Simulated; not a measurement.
# LaGa4, PBE: a self-consistent calculation at fixed positions

Program: an electronic-structure code (development build), plane waves with its own PAW datasets. The cell is a known structure type with other elements put in, at an estimated volume. It was generated, and needn't be a real material.

## Input

Lengths are in Å, energies in eV and positions fractional. Keys for the starting density, mixing and convergence are left out.

```yaml
crystal:
  lattice:
    - [0.0, 4.509264, 0.0]
    - [4.509264, 0.0, 0.0]
    - [2.254632, 2.254632, -5.439628]
  atoms:
    - { symbol: La, position: [0.0, 0.0, 0.0] }
    - { symbol: Ga, position: [0.75, 0.25, 0.5] }
    - { symbol: Ga, position: [0.25, 0.75, 0.5] }
    - { symbol: Ga, position: [0.38299, 0.38299, 0.23402] }
    - { symbol: Ga, position: [0.61701, 0.61701, 0.76598] }
kpoints:
  mp_grid: { grid: [4, 4, 4], shift: [0.0, 0.0, 0.0] }
magnetization:
  spin_polarized: false
scf:
  occupations: { method: methfessel_paxton, width: 0.2163 }
  lower_state_search: "off"
hamiltonian:
  pseudopotentials: { kind: paw }
  xc: pbe
basis:
  ecutwfc: 420
```

## Result

- Free energy: -21384.5212 eV per cell, -4276.9042 eV per atom (its zero depends on the PAW datasets)
- Energy extrapolated to zero smearing: -21384.5200 eV per cell
- Valence electrons: 63
- k-points at the start of the run: 13
- Spin: not polarised

Electrons near each atom are the smooth valence density's integral over a sphere (radii in Å: La 1.40, Ga 1.40). The spheres may overlap, only waves up to 11 Å⁻¹ are summed, and the values aren't ionic charges.

| Atom | Electrons |
|---|---|
| La 1 | 8.05 |
| Ga 2 | 11.98 |
| Ga 3 | 11.98 |
| Ga 4 | 12.06 |
| Ga 5 | 12.06 |

Long-wave Fourier components of the smooth valence density, as its integral over the cell times exp(-iG·r), in electrons:

| h k l | d, Å | Re | Im |
|---|---|---|---|
| 0 0 1 | 5.440 | -12.8 | 0.00 |
| 0 1 0 | 4.166 | -9.52 | 0.00 |
| 0 1 1 | 4.166 | -9.52 | 0.00 |
| 1 0 0 | 4.166 | -9.52 | 0.00 |
| 1 0 1 | 4.166 | -9.52 | 0.00 |
| 1 1 1 | 3.188 | 4.30 | 0.00 |
| 1 -1 0 | 3.188 | 4.30 | 0.00 |
| 0 1 2 | 2.826 | 14.0 | 0.00 |
| 0 1 -1 | 2.826 | 14.0 | 0.00 |
| 1 0 2 | 2.826 | 14.0 | 0.00 |
| 1 0 -1 | 2.826 | 14.0 | 0.00 |
| 1 1 0 | 2.751 | 22.4 | 0.00 |
| 1 1 2 | 2.751 | 22.4 | 0.00 |
| 1 -1 1 | 2.751 | 22.4 | 0.00 |

This state isn't known to be the ground state.
